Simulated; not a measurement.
# Ge4Pt4Se4, a composed functional: a self-consistent calculation at fixed positions

Program: an electronic-structure code (development build), plane waves with its own PAW datasets. The cell matches entry 2106920 of the Crystallography Open Database, at 0.975 times its volume per atom.

## Input

Lengths are in Å, energies in eV and positions fractional. Keys for the starting density, mixing and convergence are left out.

```yaml
crystal:
  lattice:
    - [5.963865, 0.0, 0.0]
    - [0.0, 6.02038, 0.0]
    - [0.0, 0.0, 5.94106]
  atoms:
    - { symbol: Ge, position: [0.3833, 0.1364, 0.6168] }
    - { symbol: Ge, position: [0.6167, 0.8636, 0.1168] }
    - { symbol: Ge, position: [0.1167, 0.1364, 0.1168] }
    - { symbol: Ge, position: [0.8833, 0.8636, 0.6168] }
    - { symbol: Pt, position: [0.0086, 0.742, 0.0] }
    - { symbol: Pt, position: [0.9914, 0.258, 0.5] }
    - { symbol: Pt, position: [0.4914, 0.742, 0.5] }
    - { symbol: Pt, position: [0.5086, 0.258, 0.0] }
    - { symbol: Se, position: [0.6198, 0.3759, 0.382] }
    - { symbol: Se, position: [0.3802, 0.6241, 0.882] }
    - { symbol: Se, position: [0.8802, 0.3759, 0.882] }
    - { symbol: Se, position: [0.1198, 0.6241, 0.382] }
kpoints:
  mp_grid: { grid: [3, 3, 3], shift: [0.0, 0.0, 0.0] }
magnetization:
  spin_polarized: false
scf:
  occupations: { method: cold, width: 0.0315 }
  lower_state_search: "off"
hamiltonian:
  pseudopotentials: { kind: paw }
  xc: { exchange: { rpw86: 0.43, slater: 0.57 }, correlation: lda }
basis:
  ecutwfc: 420
```

## Result

- Free energy: -88672.5799 eV per cell, -7389.3817 eV per atom (its zero depends on the PAW datasets)
- Energy extrapolated to zero smearing: -88672.5799 eV per cell
- Valence electrons: 192
- k-points at the start of the run: 8
- Spin: not polarised

Electrons near each atom are the smooth valence density's integral over a sphere (radii in Å: Ge 1.40, Pt 1.40, Se 1.40). The spheres may overlap, only waves up to 11 Å⁻¹ are summed, and the values aren't ionic charges.

| Atom | Electrons |
|---|---|
| Ge 1 | 13.06 |
| Ge 2 | 13.06 |
| Ge 3 | 13.06 |
| Ge 4 | 13.06 |
| Pt 5 | 17.35 |
| Pt 6 | 17.35 |
| Pt 7 | 17.35 |
| Pt 8 | 17.35 |
| Se 9 | 15.41 |
| Se 10 | 15.41 |
| Se 11 | 15.41 |
| Se 12 | 15.41 |

Long-wave Fourier components of the smooth valence density, as its integral over the cell times exp(-iG·r), in electrons:

| h k l | d, Å | Re | Im |
|---|---|---|---|
| 0 1 0 | 6.020 | -11.0 | 0.00 |
| 1 1 0 | 4.237 | 4.81 | 0.00 |
| 1 -1 0 | 4.237 | -4.81 | 0.00 |
| 1 1 1 | 3.450 | 0.67 | 13.4 |
| 1 1 -1 | 3.450 | -0.67 | 13.4 |
| 1 -1 1 | 3.450 | -0.67 | -13.4 |
| 1 -1 -1 | 3.450 | 0.67 | -13.4 |
| 0 2 0 | 3.010 | -48.5 | 0.00 |
| 2 0 0 | 2.982 | 49.9 | 0.00 |
| 0 0 2 | 2.970 | 50.9 | 4.91 |
| 1 2 0 | 2.687 | -51.7 | 0.00 |
| 1 -2 0 | 2.687 | 51.7 | 0.00 |
| 2 1 0 | 2.672 | -1.20 | 0.00 |
| 2 -1 0 | 2.672 | -1.20 | 0.00 |

This state isn't known to be the ground state.
